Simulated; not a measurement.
# Bi4Cu4, a composed functional +U: a self-consistent calculation at fixed positions

Program: an electronic-structure code (development build), plane waves with its own PAW datasets. The cell is disordered. It was generated, and needn't be a real material.

## Input

Lengths are in Å, energies in eV and positions fractional. Keys for the starting density, mixing and convergence are left out.

```yaml
crystal:
  lattice:
    - [6.398562, 0.863624, 0.891409]
    - [0.451474, 5.691329, -0.047502]
    - [0.421184, 0.316707, 5.500597]
  atoms:
    - { symbol: Bi, position: [0.473898, 0.937059, 0.463764] }
    - { symbol: Bi, position: [0.484883, 0.6021, 0.895276] }
    - { symbol: Cu, position: [0.066584, 0.115696, 0.815499] }
    - { symbol: Cu, position: [0.052838, 0.036845, 0.323375] }
    - { symbol: Bi, position: [0.963741, 0.63961, 0.798539] }
    - { symbol: Bi, position: [0.612319, 0.0736, 0.926428] }
    - { symbol: Cu, position: [0.29058, 0.43558, 0.377924] }
    - { symbol: Cu, position: [0.766987, 0.483114, 0.294256] }
kpoints:
  mp_grid: { grid: [3, 3, 4], shift: [0.5, 0.5, 0.0] }
magnetization:
  spin_polarized: false
scf:
  occupations: { method: cold, width: 0.0124 }
  lower_state_search: "off"
hamiltonian:
  pseudopotentials: { kind: paw }
  xc: { exchange: { rpbe: 0.4, rpw86: 0.6 }, correlation: pbe }
  hubbard:
    projectors: all-electron-ortho-atomic
    sites: [{ species: Cu, l: d, u: 3.76, j: 0.42 }]
basis:
  ecutwfc: 420
```

## Result

- Free energy: -76387.4900 eV per cell, -9548.4362 eV per atom (its zero depends on the PAW datasets)
- Energy extrapolated to zero smearing: -76387.4900 eV per cell
- Valence electrons: 136
- k-points at the start of the run: 19
- Spin: not polarised

Electrons near each atom are the smooth valence density's integral over a sphere (radii in Å: Bi 1.40, Cu 1.40). The spheres may overlap, only waves up to 11 Å⁻¹ are summed, and the values aren't ionic charges.

| Atom | Electrons |
|---|---|
| Bi 1 | 12.85 |
| Bi 2 | 12.90 |
| Cu 3 | 18.24 |
| Cu 4 | 18.10 |
| Bi 5 | 12.80 |
| Bi 6 | 12.89 |
| Cu 7 | 18.21 |
| Cu 8 | 18.14 |

Eigenvalues of the Hubbard occupation matrices (for one spin):

- Cu 3 3d: 0.98 0.98 0.99 0.99 0.99
- Cu 4 3d: 0.98 0.99 0.99 0.99 1.00
- Cu 7 3d: 0.98 0.99 0.99 0.99 0.99
- Cu 8 3d: 0.98 0.99 0.99 0.99 0.99

Long-wave Fourier components of the smooth valence density, as the integral over the cell of the density times exp(-iG·r), in electrons:

| h k l | d, Å | Re | Im |
|---|---|---|---|
| 1 0 0 | 6.229 | 8.16 | -4.77 |
| 0 1 0 | 5.584 | 1.18 | -8.46 |
| 0 0 1 | 5.392 | -5.97 | -7.08 |
| 1 1 0 | 4.650 | 5.53 | -19.3 |
| 1 0 1 | 4.587 | 0.10 | 18.2 |
| 0 1 1 | 3.898 | -4.01 | 15.3 |
| 0 1 -1 | 3.860 | 11.3 | -11.9 |
| 1 1 1 | 3.853 | 0.85 | -4.68 |
| 1 -1 0 | 3.795 | 21.4 | 2.71 |
| 1 0 -1 | 3.706 | -1.63 | 10.5 |
| 1 -1 1 | 3.299 | -10.3 | -5.09 |
| 1 1 -1 | 3.263 | 11.8 | 7.04 |
| 2 0 0 | 3.115 | 18.6 | -10.1 |
| 2 1 0 | 2.989 | 27.5 | -24.7 |

This state isn't known to be the ground state.
